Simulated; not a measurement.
# WO2, r2SCAN +U: a self-consistent calculation at fixed positions

Program: an electronic-structure code (development build), plane waves with its own PAW datasets. The cell is a known structure type with other elements put in, then strained and with its atoms displaced. It was generated, and needn't be a real material.

## Input

Lengths are in Å, energies in eV and positions fractional. Keys for the starting density, mixing and convergence are left out.

```yaml
crystal:
  lattice:
    - [-0.005029, 2.485252, 2.483384]
    - [2.45525, 0.005484, 2.47287]
    - [2.441565, 2.461053, 0.019169]
  atoms:
    - { symbol: W, position: [0.004264, 0.057972, 0.987781], spin: 1.0 }
    - { symbol: O, position: [0.249228, 0.253293, 0.250839], spin: 0.0 }
    - { symbol: O, position: [0.71662, 0.762636, 0.777279], spin: 0.0 }
kpoints:
  mp_grid: { grid: [6, 6, 6], shift: [0.0, 0.0, 0.0] }
magnetization:
  spin_polarized: true
scf:
  occupations: { method: tetrahedron }
hamiltonian:
  pseudopotentials: { kind: paw }
  xc: r2scan
  hubbard:
    projectors: all-electron-ortho-atomic
    sites: [{ species: W, l: d, u_eff: 2.42 }, { species: O, l: p, u_eff: 0.0 }]
    v: [{ species: [W, O], l: [d, p], v: 1.06, r_cut: 2.412 }]
basis:
  ecutwfc: 500
```

## Result

- Free energy: -11533.7129 eV per cell, -3844.5710 eV per atom (its zero depends on the PAW datasets)
- Valence electrons: 26
- k-points at the start of the run: 112
- Spin: collinear
- Total spin moment of the cell: about 2.0 μB

Electrons near each atom are the smooth valence density's integral over a sphere (radii in Å: W 1.40, O 0.95). The spheres may overlap, only waves up to 11 Å⁻¹ are summed, and the values aren't ionic charges. The spin moments are the program's own, from other spheres that don't overlap.

| Atom | Electrons | Spin moment, μB |
|---|---|---|
| W 1 | 12.70 | 0.97 |
| O 2 | 5.88 | 0.05 |
| O 3 | 5.88 | 0.05 |

Long-wave Fourier components of the smooth valence density, as the integral over the cell of the density times exp(-iG·r), in electrons:

| h k l | d, Å | Re | Im |
|---|---|---|---|
| 1 0 0 | 2.860 | 6.00 | -0.27 |
| 1 1 1 | 2.852 | 6.44 | -2.10 |
| 0 1 0 | 2.844 | 6.64 | -2.43 |
| 0 0 1 | 2.822 | 7.47 | 0.45 |
| 1 0 1 | 2.470 | -2.08 | 0.14 |
| 1 1 0 | 2.468 | -2.49 | -2.66 |
| 0 1 1 | 2.451 | -2.19 | -0.56 |
| 2 1 1 | 1.757 | 7.78 | -0.60 |
| 1 -1 0 | 1.746 | 7.62 | 1.74 |
| 1 2 1 | 1.742 | 7.19 | -2.21 |
| 1 0 -1 | 1.736 | 7.60 | 0.65 |
| 0 1 -1 | 1.736 | 7.50 | -1.03 |
| 1 1 2 | 1.733 | 7.63 | -1.25 |
| 2 0 1 | 1.496 | 2.28 | 0.10 |

This state isn't known to be the ground state.
